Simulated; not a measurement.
# F6CuSn, a composed functional: a self-consistent calculation at fixed positions

Program: an electronic-structure code (development build), plane waves with its own PAW datasets. The cell matches entry 1537437 of the Crystallography Open Database, at 1.028 times its volume per atom.

## Input

Lengths are in Å, energies in eV and positions fractional. Keys for the starting density, mixing and convergence are left out.

```yaml
crystal:
  lattice:
    - [2.588564, 4.483523, 0.0]
    - [-2.588564, 4.483523, 0.0]
    - [-2.588564, 1.494504, 4.648989]
  atoms:
    - { symbol: F, position: [0.421, 0.56, 0.249] }
    - { symbol: F, position: [0.019, 0.172, 0.249] }
    - { symbol: F, position: [0.809, 0.77, 0.249] }
    - { symbol: F, position: [0.579, 0.44, 0.751] }
    - { symbol: F, position: [0.981, 0.828, 0.751] }
    - { symbol: F, position: [0.191, 0.23, 0.751] }
    - { symbol: Cu, position: [0.5, 0.0, 0.5] }
    - { symbol: Sn, position: [0.0, 0.0, 0.0] }
kpoints:
  mp_grid: { grid: [4, 5, 4], shift: [0.5, 0.5, 0.0] }
magnetization:
  spin_polarized: false
scf:
  occupations: { method: cold, width: 0.0329 }
  lower_state_search: "off"
hamiltonian:
  pseudopotentials: { kind: paw }
  xc:
    exchange: { pbe: { weight: 1.0, kappa: 0.675, mu: 0.2384 } }
    correlation: pbesol
basis:
  ecutwfc: 420
```

## Result

- Free energy: -17544.5272 eV per cell, -2193.0659 eV per atom (its zero depends on the PAW datasets)
- Energy extrapolated to zero smearing: -17544.5269 eV per cell
- Valence electrons: 75
- k-points at the start of the run: 40
- Spin: not polarised

Electrons near each atom are the smooth valence density's integral over a sphere (radii in Å: F 0.96, Cu 1.40, Sn 1.40). The spheres may overlap, only waves up to 11 Å⁻¹ are summed, and the values aren't ionic charges.

| Atom | Electrons |
|---|---|
| F 1 | 6.67 |
| F 2 | 6.67 |
| F 3 | 6.67 |
| F 4 | 6.67 |
| F 5 | 6.67 |
| F 6 | 6.67 |
| Cu 7 | 17.60 |
| Sn 8 | 12.89 |

Long-wave Fourier components of the smooth valence density, as its integral over the cell times exp(-iG·r), in electrons:

| h k l | d, Å | Re | Im |
|---|---|---|---|
| 0 0 1 | 4.649 | -5.78 | 0.00 |
| 1 0 0 | 4.268 | -0.14 | 0.00 |
| 0 1 1 | 4.268 | -0.15 | 0.00 |
| 1 1 0 | 4.268 | -0.14 | 0.00 |
| 0 1 0 | 3.771 | 20.8 | 0.00 |
| 1 0 -1 | 3.771 | 20.8 | 0.00 |
| 1 1 1 | 3.771 | 20.8 | 0.00 |
| 0 1 2 | 2.752 | 24.8 | 0.00 |
| 1 0 1 | 2.752 | 24.8 | 0.00 |
| 1 1 -1 | 2.752 | 24.8 | 0.00 |
| 1 -1 -1 | 2.589 | 7.26 | 0.00 |
| 2 1 0 | 2.589 | 7.26 | 0.00 |
| 1 2 1 | 2.589 | 7.26 | 0.00 |
| 0 1 -1 | 2.368 | -10.8 | 0.00 |

This state isn't known to be the ground state.
